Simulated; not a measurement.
# Zn2I4, r2SCAN: a self-consistent calculation at fixed positions

Program: an electronic-structure code (development build), plane waves with its own PAW datasets. The cell is strained, with displaced atoms. It was generated, and needn't be a real material.

## Input

Lengths are in Å, energies in eV and positions fractional. Keys for the starting density, mixing and convergence are left out.

```yaml
crystal:
  lattice:
    - [6.527894, 3.762663, 0.005303]
    - [-2.185648, 3.779435, -0.01024]
    - [2.18907, 1.241848, 7.379842]
  atoms:
    - { symbol: Zn, position: [0.995205, 0.999713, 0.014081] }
    - { symbol: Zn, position: [0.489574, 0.499979, 0.990744] }
    - { symbol: I, position: [0.263294, 0.506117, 0.745156] }
    - { symbol: I, position: [0.76367, 0.004363, 0.741547] }
    - { symbol: I, position: [0.252231, 0.010236, 0.264248] }
    - { symbol: I, position: [0.742172, 0.500437, 0.251596] }
kpoints:
  mp_grid: { grid: [3, 4, 3], shift: [0.5, 0.0, 0.5] }
magnetization:
  spin_polarized: false
scf:
  occupations: { method: fermi_dirac }
  lower_state_search: "off"
hamiltonian:
  pseudopotentials: { kind: paw }
  xc: r2scan
basis:
  ecutwfc: 500
```

## Result

- Free energy: -36765.3876 eV per cell, -6127.5646 eV per atom (its zero depends on the PAW datasets)
- Energy extrapolated to zero smearing: -36765.3874 eV per cell
- Valence electrons: 92
- k-points at the start of the run: 19
- Spin: not polarised

Electrons near each atom are the smooth valence density's integral over a sphere (radii in Å: Zn 1.40, I 1.40). The spheres may overlap, only waves up to 11 Å⁻¹ are summed, and the values aren't ionic charges.

| Atom | Electrons |
|---|---|
| Zn 1 | 10.60 |
| Zn 2 | 10.62 |
| I 3 | 15.00 |
| I 4 | 15.02 |
| I 5 | 15.02 |
| I 6 | 15.02 |

Long-wave Fourier components of the smooth valence density, as the integral over the cell of the density times exp(-iG·r), in electrons:

| h k l | d, Å | Re | Im |
|---|---|---|---|
| 0 0 1 | 7.378 | 19.2 | -0.29 |
| 1 0 0 | 7.130 | -0.91 | -0.39 |
| 1 0 1 | 6.232 | 0.08 | -0.15 |
| 1 0 -1 | 4.457 | -0.10 | 0.99 |
| 0 1 0 | 4.366 | -0.01 | -0.64 |
| 1 0 2 | 3.819 | 3.24 | -3.23 |
| 0 1 -1 | 3.765 | -0.38 | 1.37 |
| 0 1 1 | 3.750 | -2.10 | -1.20 |
| 1 1 0 | 3.724 | 20.7 | 0.78 |
| 1 -1 0 | 3.723 | 20.8 | 0.86 |
| 2 0 1 | 3.715 | 15.5 | 1.53 |
| 0 0 2 | 3.689 | -28.8 | -0.18 |
| 1 -1 1 | 3.582 | -28.3 | 0.79 |
| 1 1 1 | 3.569 | -27.9 | 3.89 |

This state isn't known to be the ground state.
